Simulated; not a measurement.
# La2O6Mn2, r2SCAN +U: a self-consistent calculation at fixed positions

Program: an electronic-structure code (development build), plane waves with its own PAW datasets. The cell matches entry 1542145 of the Crystallography Open Database, at 0.963 times its volume per atom.

## Input

Lengths are in Å, energies in eV and positions fractional. Keys for the starting density, mixing and convergence are left out.

```yaml
crystal:
  lattice:
    - [3.83124155, 3.83124155, 0.0]
    - [3.83124155, -3.83124155, 0.0]
    - [0.0, 0.0, 3.83124155]
  atoms:
    - { symbol: La, position: [0.0, 0.0, 0.0] }
    - { symbol: La, position: [0.5, 0.5, 0.0] }
    - { symbol: O, position: [0.0, 0.5, 0.0] }
    - { symbol: O, position: [0.5, 0.0, 0.0] }
    - { symbol: O, position: [0.25, 0.75, 0.5] }
    - { symbol: O, position: [0.75, 0.25, 0.5] }
    - { symbol: O, position: [0.25, 0.25, 0.5] }
    - { symbol: O, position: [0.75, 0.75, 0.5] }
    - { symbol: Mn, position: [0.0, 0.5, 0.5] }
    - { symbol: Mn, position: [0.5, 0.0, 0.5] }
kpoints:
  mp_grid: { grid: [4, 4, 5], shift: [0.5, 0.5, 0.5] }
magnetization:
  spin_polarized: true
scf:
  occupations: { method: fermi_dirac }
hamiltonian:
  pseudopotentials: { kind: paw }
  xc: r2scan
  hubbard:
    projectors: all-electron-ortho-atomic
    sites: [{ species: Mn, l: d, u_eff: 3.43 }]
total_charge: -2
basis:
  ecutwfc: 500
```

## Result

- Free energy: -23726.5713 eV per cell, -2372.6571 eV per atom (its zero depends on the PAW datasets)
- Energy extrapolated to zero smearing: -23726.5112 eV per cell
- Valence electrons: 90
- k-points at the start of the run: 9
- Spin: collinear
- Total spin moment of the cell: about 9.2 μB

Electrons near each atom are the smooth valence density's integral over a sphere (radii in Å: La 1.40, O 0.95, Mn 1.40). The spheres may overlap, only waves up to 11 Å⁻¹ are summed, and the values aren't ionic charges. The spin moments are the program's own, from other spheres that don't overlap.

| Atom | Electrons | Spin moment, μB |
|---|---|---|
| La 1 | 8.35 | 0.01 |
| La 2 | 8.35 | 0.01 |
| O 3 | 5.88 | 0.07 |
| O 4 | 5.88 | 0.07 |
| O 5 | 5.88 | 0.07 |
| O 6 | 5.88 | 0.07 |
| O 7 | 5.88 | 0.07 |
| O 8 | 5.88 | 0.07 |
| Mn 9 | 16.05 | 3.74 |
| Mn 10 | 16.05 | 3.74 |

Long-wave Fourier components of the smooth valence density, as its integral over the cell times exp(-iG·r), in electrons:

| h k l | d, Å | Re | Im |
|---|---|---|---|
| 0 0 1 | 3.831 | -22.3 | 0.00 |
| 1 1 0 | 3.831 | -22.4 | 0.00 |
| 1 -1 0 | 3.831 | -22.4 | 0.00 |
| 0 2 0 | 2.709 | 17.6 | 0.00 |
| 1 1 1 | 2.709 | 17.6 | 0.00 |
| 1 1 -1 | 2.709 | 17.6 | 0.00 |
| 1 -1 1 | 2.709 | 17.6 | 0.00 |
| 1 -1 -1 | 2.709 | 17.6 | 0.00 |
| 2 0 0 | 2.709 | 17.6 | 0.00 |
| 0 2 1 | 2.212 | 8.39 | 0.00 |
| 0 2 -1 | 2.212 | 8.39 | 0.00 |
| 2 0 1 | 2.212 | 8.39 | 0.00 |
| 2 0 -1 | 2.212 | 8.39 | 0.00 |
| 0 0 2 | 1.916 | 34.4 | 0.00 |

This state isn't known to be the ground state.
